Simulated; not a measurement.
# ClReO6Ba2, a composed functional: a self-consistent calculation at fixed positions

Program: an electronic-structure code (development build), plane waves with its own PAW datasets. The cell is a known structure type with other elements put in, then strained and with its atoms displaced. It was generated, and needn't be a real material.

## Input

Lengths are in Å, energies in eV and positions fractional. Keys for the starting density, mixing and convergence are left out.

```yaml
crystal:
  lattice:
    - [-0.003427, 4.097684, 4.103167]
    - [4.100739, -0.005095, 4.104835]
    - [4.096918, 4.095532, -0.001274]
  atoms:
    - { symbol: Cl, position: [0.469579, 0.50423, 0.546963] }
    - { symbol: Re, position: [0.018802, 0.996658, 0.0254] }
    - { symbol: O, position: [0.750366, 0.229002, 0.240667] }
    - { symbol: O, position: [0.261922, 0.745317, 0.253493] }
    - { symbol: O, position: [0.256241, 0.765516, 0.738804] }
    - { symbol: O, position: [0.745395, 0.255712, 0.749757] }
    - { symbol: O, position: [0.215769, 0.27599, 0.752378] }
    - { symbol: O, position: [0.732334, 0.758296, 0.269335] }
    - { symbol: Ba, position: [0.271291, 0.279004, 0.208494] }
    - { symbol: Ba, position: [0.759373, 0.711638, 0.742908] }
kpoints:
  mp_grid: { grid: [4, 4, 4], shift: [0.0, 0.0, 0.0] }
magnetization:
  spin_polarized: false
scf:
  occupations: { method: fermi_dirac }
  lower_state_search: "off"
hamiltonian:
  pseudopotentials: { kind: paw }
  xc: { exchange: r2scan, correlation: pbesol }
basis:
  ecutwfc: 500
```

## Result

- Free energy: -27345.8914 eV per cell, -2734.5891 eV per atom (its zero depends on the PAW datasets)
- Energy extrapolated to zero smearing: -27345.8148 eV per cell
- Valence electrons: 78
- k-points at the start of the run: 36
- Spin: not polarised

Electrons near each atom are the smooth valence density's integral over a sphere (radii in Å: Cl 1.28, Re 1.40, O 0.95, Ba 1.40). The spheres may overlap, only waves up to 11 Å⁻¹ are summed, and the values aren't ionic charges.

| Atom | Electrons |
|---|---|
| Cl 1 | 6.39 |
| Re 2 | 14.03 |
| O 3 | 5.73 |
| O 4 | 5.71 |
| O 5 | 5.68 |
| O 6 | 5.63 |
| O 7 | 5.71 |
| O 8 | 5.62 |
| Ba 9 | 7.39 |
| Ba 10 | 7.41 |

Long-wave Fourier components of the smooth valence density, as its integral over the cell times exp(-iG·r), in electrons:

| h k l | d, Å | Re | Im |
|---|---|---|---|
| 0 1 0 | 4.740 | 3.88 | 0.37 |
| 1 0 0 | 4.737 | 5.53 | -1.96 |
| 0 0 1 | 4.734 | 6.79 | -0.10 |
| 1 1 1 | 4.732 | 9.14 | -1.85 |
| 1 1 0 | 4.105 | 14.7 | -0.44 |
| 0 1 1 | 4.101 | 14.5 | -7.58 |
| 1 0 1 | 4.099 | 14.1 | -2.10 |
| 1 -1 0 | 2.902 | 7.99 | 1.64 |
| 0 1 -1 | 2.901 | 7.80 | 1.37 |
| 1 2 1 | 2.901 | 8.13 | -1.53 |
| 1 0 -1 | 2.901 | 8.07 | -1.20 |
| 2 1 1 | 2.899 | 7.90 | -3.17 |
| 1 1 2 | 2.897 | 7.38 | -4.30 |
| 1 2 0 | 2.476 | 8.23 | -0.97 |

This state isn't known to be the ground state.
